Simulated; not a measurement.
# Cl6Ti2, r2SCAN: a self-consistent calculation at fixed positions

Program: an electronic-structure code (development build), plane waves with its own PAW datasets. The cell is a known structure type with other elements put in, at an estimated volume. It was generated, and needn't be a real material.

## Input

Lengths are in Å, energies in eV and positions fractional. Keys for the starting density, mixing and convergence are left out.

```yaml
crystal:
  lattice:
    - [6.096081, 0.0, 0.0]
    - [-3.048041, 5.279365, 0.0]
    - [0.0, 0.0, 5.62631]
  atoms:
    - { symbol: Cl, position: [0.31, 0.0, 0.25], spin: 0.0 }
    - { symbol: Cl, position: [0.31, 0.31, 0.75], spin: 0.0 }
    - { symbol: Cl, position: [0.0, 0.31, 0.25], spin: 0.0 }
    - { symbol: Cl, position: [0.69, 0.0, 0.75], spin: 0.0 }
    - { symbol: Cl, position: [0.69, 0.69, 0.25], spin: 0.0 }
    - { symbol: Cl, position: [0.0, 0.69, 0.75], spin: 0.0 }
    - { symbol: Ti, position: [0.0, 0.0, 0.0], spin: 1.0 }
    - { symbol: Ti, position: [0.0, 0.0, 0.5], spin: 1.0 }
kpoints:
  mp_grid: { grid: [4, 4, 3], shift: [0.0, 0.0, 0.5] }
magnetization:
  spin_polarized: true
scf:
  occupations: { method: fermi_dirac }
hamiltonian:
  pseudopotentials: { kind: paw }
  xc: r2scan
basis:
  ecutwfc: 500
```

## Result

- Free energy: -11524.9849 eV per cell, -1440.6231 eV per atom (its zero depends on the PAW datasets)
- Energy extrapolated to zero smearing: -11524.9572 eV per cell
- Valence electrons: 66
- k-points at the start of the run: 26 (the crystal's symmetry wasn't imposed)
- Spin: collinear
- Total spin moment of the cell: about 0.0 μB

Electrons near each atom are the smooth valence density's integral over a sphere (radii in Å: Cl 1.28, Ti 1.40). The spheres may overlap, only waves up to 11 Å⁻¹ are summed, and the values aren't ionic charges. The spin moments are the program's own, from other spheres that don't overlap.

| Atom | Electrons | Spin moment, μB |
|---|---|---|
| Cl 1 | 6.31 | 0.00 |
| Cl 2 | 6.31 | 0.00 |
| Cl 3 | 6.31 | 0.00 |
| Cl 4 | 6.31 | 0.00 |
| Cl 5 | 6.31 | 0.00 |
| Cl 6 | 6.31 | 0.00 |
| Ti 7 | 11.22 | -0.50 |
| Ti 8 | 11.22 | 0.50 |

Long-wave Fourier components of the smooth valence density, as its integral over the cell times exp(-iG·r), in electrons:

| h k l | d, Å | Re | Im |
|---|---|---|---|
| 0 1 0 | 5.279 | 22.5 | 0.00 |
| 1 -1 0 | 5.279 | 22.5 | 0.00 |
| 1 0 0 | 5.279 | 22.5 | 0.00 |
| 1 -2 0 | 3.048 | 4.34 | 0.00 |
| 1 1 0 | 3.048 | 4.34 | 0.00 |
| 2 -1 0 | 3.048 | 4.34 | 0.00 |
| 0 0 2 | 2.813 | -5.68 | 0.00 |
| 1 -2 1 | 2.680 | -14.9 | 0.00 |
| 1 -2 -1 | 2.680 | 14.9 | 0.00 |
| 1 1 1 | 2.680 | -14.9 | 0.00 |
| 1 1 -1 | 2.680 | 14.9 | 0.00 |
| 2 -1 1 | 2.680 | 14.9 | 0.00 |
| 2 -1 -1 | 2.680 | -14.9 | 0.00 |
| 0 2 0 | 2.640 | 10.3 | 0.00 |

This state isn't known to be the ground state.
